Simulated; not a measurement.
# NiIO, PBE: a self-consistent calculation at fixed positions

Program: an electronic-structure code (development build), plane waves with its own PAW datasets. The system is an isolated atom, molecule or cluster in a periodic box.

## Input

Lengths are in Å, energies in eV and positions fractional. Keys for the starting density, mixing and convergence are left out.

```yaml
crystal:
  lattice:
    - [14.569472, 0.0, 0.0]
    - [0.0, 14.569472, 0.0]
    - [0.0, 0.0, 14.569472]
  atoms:
    - { symbol: Ni, position: [0.5, 0.5, 0.5] }
    - { symbol: I, position: [0.638305626, 0.5, 0.595946834] }
    - { symbol: O, position: [0.405888998, 0.5, 0.565287674] }
kpoints:
  mp_grid: { grid: [1, 1, 1], shift: [0.0, 0.0, 0.0] }
magnetization:
  spin_polarized: false
scf:
  occupations: { method: methfessel_paxton, width: 0.127 }
  lower_state_search: "off"
hamiltonian:
  pseudopotentials: { kind: paw }
  xc: pbe
basis:
  ecutwfc: 420
```

## Result

- Free energy: -13915.2962 eV per cell, -4638.4321 eV per atom (its zero depends on the PAW datasets)
- Energy extrapolated to zero smearing: -13915.2910 eV per cell
- Valence electrons: 41
- k-points at the start of the run: 1
- Spin: not polarised

Electrons near each atom are the smooth valence density's integral over a sphere (radii in Å: Ni 1.38, I 1.40, O 0.95). The spheres may overlap, only waves up to 11 Å⁻¹ are summed, and the values aren't ionic charges.

| Atom | Electrons |
|---|---|
| Ni 1 | 17.84 |
| I 2 | 15.02 |
| O 3 | 5.43 |

Long-wave Fourier components of the smooth valence density, as its integral over the cell times exp(-iG·r), in electrons:

| h k l | d, Å | Re | Im |
|---|---|---|---|
| 0 0 1 | 14.569 | -36.8 | 11.9 |
| 0 1 0 | 14.569 | -40.2 | 0.00 |
| 1 0 0 | 14.569 | -33.3 | 9.20 |
| 0 1 1 | 10.302 | 36.1 | -11.6 |
| 0 1 -1 | 10.302 | 36.1 | 11.6 |
| 1 0 1 | 10.302 | 24.8 | -15.0 |
| 1 0 -1 | 10.302 | 36.0 | 0.93 |
| 1 1 0 | 10.302 | 32.7 | -8.92 |
| 1 -1 0 | 10.302 | 32.7 | -8.92 |
| 1 1 1 | 8.412 | -24.4 | 14.6 |
| 1 1 -1 | 8.412 | -35.3 | -0.95 |
| 1 -1 1 | 8.412 | -24.4 | 14.6 |
| 1 -1 -1 | 8.412 | -35.3 | -0.95 |
| 0 0 2 | 7.285 | 26.3 | -18.7 |

This state isn't known to be the ground state.
